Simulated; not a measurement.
# K2TeBr6, a composed functional: a self-consistent calculation at fixed positions

Program: an electronic-structure code (development build), plane waves with its own PAW datasets. The cell is a known structure type with other elements put in, at an estimated volume, with no exact symmetry. It was generated, and needn't be a real material.

## Input

Lengths are in Å, energies in eV and positions fractional. Keys for the starting density, mixing and convergence are left out.

```yaml
crystal:
  lattice:
    - [0.03385464, 5.47930413, 5.60598248]
    - [5.39621095, 0.12121054, 5.51862658]
    - [5.45335573, 5.44909301, 0.06406576]
  atoms:
    - { symbol: K, position: [0.281812, 0.24383, 0.236927] }
    - { symbol: K, position: [0.733387, 0.79063, 0.751406] }
    - { symbol: Te, position: [0.032596, 0.013439, 0.978007] }
    - { symbol: Br, position: [0.750835, 0.284599, 0.21153] }
    - { symbol: Br, position: [0.284289, 0.688055, 0.250336] }
    - { symbol: Br, position: [0.274231, 0.791892, 0.707461] }
    - { symbol: Br, position: [0.690895, 0.244279, 0.771244] }
    - { symbol: Br, position: [0.237847, 0.257772, 0.747702] }
    - { symbol: Br, position: [0.756363, 0.766613, 0.232984] }
kpoints:
  mp_grid: { grid: [3, 3, 3], shift: [0.5, 0.0, 0.5] }
magnetization:
  spin_polarized: false
scf:
  occupations: { method: gaussian, width: 0.0162 }
  lower_state_search: "off"
hamiltonian:
  pseudopotentials: { kind: paw }
  xc: { exchange: r2scan, correlation: pbe }
basis:
  ecutwfc: 500
```

## Result

- Free energy: -26843.6461 eV per cell, -2982.6273 eV per atom (its zero depends on the PAW datasets)
- Energy extrapolated to zero smearing: -26843.6461 eV per cell
- Valence electrons: 76
- k-points at the start of the run: 14
- Spin: not polarised

Electrons near each atom are the smooth valence density's integral over a sphere (radii in Å: K 1.40, Te 1.40, Br 1.40). The spheres may overlap, only waves up to 11 Å⁻¹ are summed, and the values aren't ionic charges.

| Atom | Electrons |
|---|---|
| K 1 | 7.78 |
| K 2 | 7.78 |
| Te 3 | 13.74 |
| Br 4 | 6.08 |
| Br 5 | 6.03 |
| Br 6 | 6.09 |
| Br 7 | 6.04 |
| Br 8 | 6.15 |
| Br 9 | 6.07 |

Long-wave Fourier components of the smooth valence density, as its integral over the cell times exp(-iG·r), in electrons:

| h k l | d, Å | Re | Im |
|---|---|---|---|
| 1 1 1 | 6.373 | 13.7 | -1.92 |
| 1 0 0 | 6.319 | 7.49 | -2.56 |
| 0 0 1 | 6.275 | 15.3 | 1.71 |
| 0 1 0 | 6.186 | 14.3 | -1.81 |
| 1 1 0 | 5.529 | 8.21 | -1.11 |
| 0 1 1 | 5.407 | 9.36 | 2.90 |
| 1 0 1 | 5.402 | 9.51 | 1.90 |
| 2 1 1 | 3.918 | 14.5 | -9.69 |
| 1 0 -1 | 3.875 | 13.7 | -0.47 |
| 1 2 1 | 3.857 | 13.5 | 1.29 |
| 1 1 2 | 3.854 | 14.9 | -3.51 |
| 0 1 -1 | 3.811 | 13.6 | -9.15 |
| 1 -1 0 | 3.789 | 14.9 | -0.21 |
| 2 2 1 | 3.347 | 8.62 | -5.34 |

This state isn't known to be the ground state.
